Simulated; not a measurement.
# CsVO3, HSE06: a self-consistent calculation at fixed positions

Program: an electronic-structure code (development build), plane waves with its own PAW datasets. The cell is a known structure type with other elements put in, at an estimated volume. It was generated, and needn't be a real material.

## Input

Lengths are in Å, energies in eV and positions fractional. Keys for the starting density, mixing and convergence are left out.

```yaml
crystal:
  lattice:
    - [4.20319528, 0.0, 0.0]
    - [0.01195625, 4.20317406, 0.0]
    - [0.01195625, 0.01192492, 4.20316294]
  atoms:
    - { symbol: Cs, position: [0.0, 0.0, 0.0] }
    - { symbol: V, position: [0.4845, 0.4845, 0.4845], spin: 2.0 }
    - { symbol: O, position: [0.5086, 0.5086, 0.0175] }
    - { symbol: O, position: [0.0175, 0.5086, 0.5086] }
    - { symbol: O, position: [0.5086, 0.0175, 0.5086] }
kpoints:
  mp_grid: { grid: [4, 4, 4], shift: [0, 0, 0] }
magnetization:
  spin_polarized: true
scf:
  occupations: { method: fermi_dirac, width: 0.0591 }
hamiltonian:
  pseudopotentials: { kind: paw }
  xc: hse06
basis:
  ecutwfc: 420
```

## Result

- Free energy: -10288.2260 eV per cell, -2057.6452 eV per atom (its zero depends on the PAW datasets)
- Energy extrapolated to zero smearing: -10288.2260 eV per cell
- Valence electrons: 40
- k-points at the start of the run: 13
- Spin: collinear, with every site's spin moment under 0.01 μB

Electrons near each atom are the smooth valence density's integral over a sphere (radii in Å: Cs 1.40, V 1.40, O 0.95). The spheres may overlap, only waves up to 11 Å⁻¹ are summed, and the values aren't ionic charges.

| Atom | Electrons |
|---|---|
| Cs 1 | 6.78 |
| V 2 | 12.14 |
| O 3 | 5.56 |
| O 4 | 5.56 |
| O 5 | 5.56 |

Long-wave Fourier components of the smooth valence density, as its integral over the cell times exp(-iG·r), in electrons:

| h k l | d, Å | Re | Im |
|---|---|---|---|
| 0 1 0 | 4.203 | -9.85 | -1.01 |
| 1 0 0 | 4.203 | -9.85 | -1.01 |
| 0 0 1 | 4.203 | -9.85 | -1.01 |
| 1 1 0 | 2.976 | 6.39 | 2.62 |
| 0 1 1 | 2.976 | 6.39 | 2.62 |
| 1 0 1 | 2.976 | 6.39 | 2.62 |
| 0 1 -1 | 2.968 | 6.42 | 0.00 |
| 1 -1 0 | 2.968 | 6.42 | 0.00 |
| 1 0 -1 | 2.968 | 6.42 | 0.00 |
| 1 1 1 | 2.434 | 6.21 | -4.54 |
| 1 1 -1 | 2.424 | 6.14 | -1.52 |
| 1 -1 1 | 2.424 | 6.14 | -1.52 |
| 1 -1 -1 | 2.424 | 6.14 | 1.52 |
| 0 2 0 | 2.102 | 16.0 | -0.27 |

This state isn't known to be the ground state. A hybrid can settle in a wrong state on a partly filled d or f shell, so these values are doubtful.
